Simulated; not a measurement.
# Ni2Hg2, r2SCAN: a self-consistent calculation at fixed positions

Program: an electronic-structure code (development build), plane waves with its own PAW datasets. The cell is strained, with displaced atoms. It was generated, and needn't be a real material.

## Input

Lengths are in Å, energies in eV and positions fractional. Keys for the starting density, mixing and convergence are left out.

```yaml
crystal:
  lattice:
    - [3.013875, -0.000814, -3.169896]
    - [-8.2e-05, 3.014463, 0.000696]
    - [3.01299, 0.00065, 3.169055]
  atoms:
    - { symbol: Ni, position: [0.012915, 0.586802, 0.61152] }
    - { symbol: Ni, position: [0.510277, 0.597365, 0.95047] }
    - { symbol: Hg, position: [0.050407, 0.934688, 0.012568] }
    - { symbol: Hg, position: [0.519618, 0.094085, 0.56281] }
kpoints:
  mp_grid: { grid: [4, 6, 4], shift: [0.0, 0.0, 0.0] }
magnetization:
  spin_polarized: false
scf:
  occupations: { method: fermi_dirac }
  lower_state_search: "off"
hamiltonian:
  pseudopotentials: { kind: paw }
  xc: r2scan
basis:
  ecutwfc: 500
```

## Result

- Free energy: -39341.9420 eV per cell, -9835.4855 eV per atom (its zero depends on the PAW datasets)
- Energy extrapolated to zero smearing: -39341.9102 eV per cell
- Valence electrons: 76
- k-points at the start of the run: 52
- Spin: not polarised

Electrons near each atom are the smooth valence density's integral over a sphere (radii in Å: Ni 1.38, Hg 1.40). The spheres may overlap, only waves up to 11 Å⁻¹ are summed, and the values aren't ionic charges.

| Atom | Electrons |
|---|---|
| Ni 1 | 18.39 |
| Ni 2 | 18.31 |
| Hg 3 | 19.25 |
| Hg 4 | 19.05 |

Long-wave Fourier components of the smooth valence density, as its integral over the cell times exp(-iG·r), in electrons:

| h k l | d, Å | Re | Im |
|---|---|---|---|
| 1 0 0 | 4.368 | -0.69 | -3.23 |
| 0 0 1 | 4.367 | 4.10 | 19.7 |
| 1 0 -1 | 3.170 | 0.79 | -2.58 |
| 0 1 0 | 3.014 | -1.02 | 13.1 |
| 1 0 1 | 3.013 | -0.54 | -4.76 |
| 1 -1 0 | 2.482 | -2.02 | -10.7 |
| 0 1 1 | 2.481 | -3.79 | 3.99 |
| 1 1 0 | 2.481 | 2.14 | 7.31 |
| 0 1 -1 | 2.481 | 3.74 | 18.7 |
| 1 -1 -1 | 2.185 | 28.2 | 14.4 |
| 2 0 0 | 2.184 | 38.0 | -10.6 |
| 1 1 -1 | 2.184 | 34.5 | -9.84 |
| 0 0 2 | 2.184 | 25.9 | -12.2 |
| 1 -1 1 | 2.131 | 32.4 | 0.27 |

This state isn't known to be the ground state.
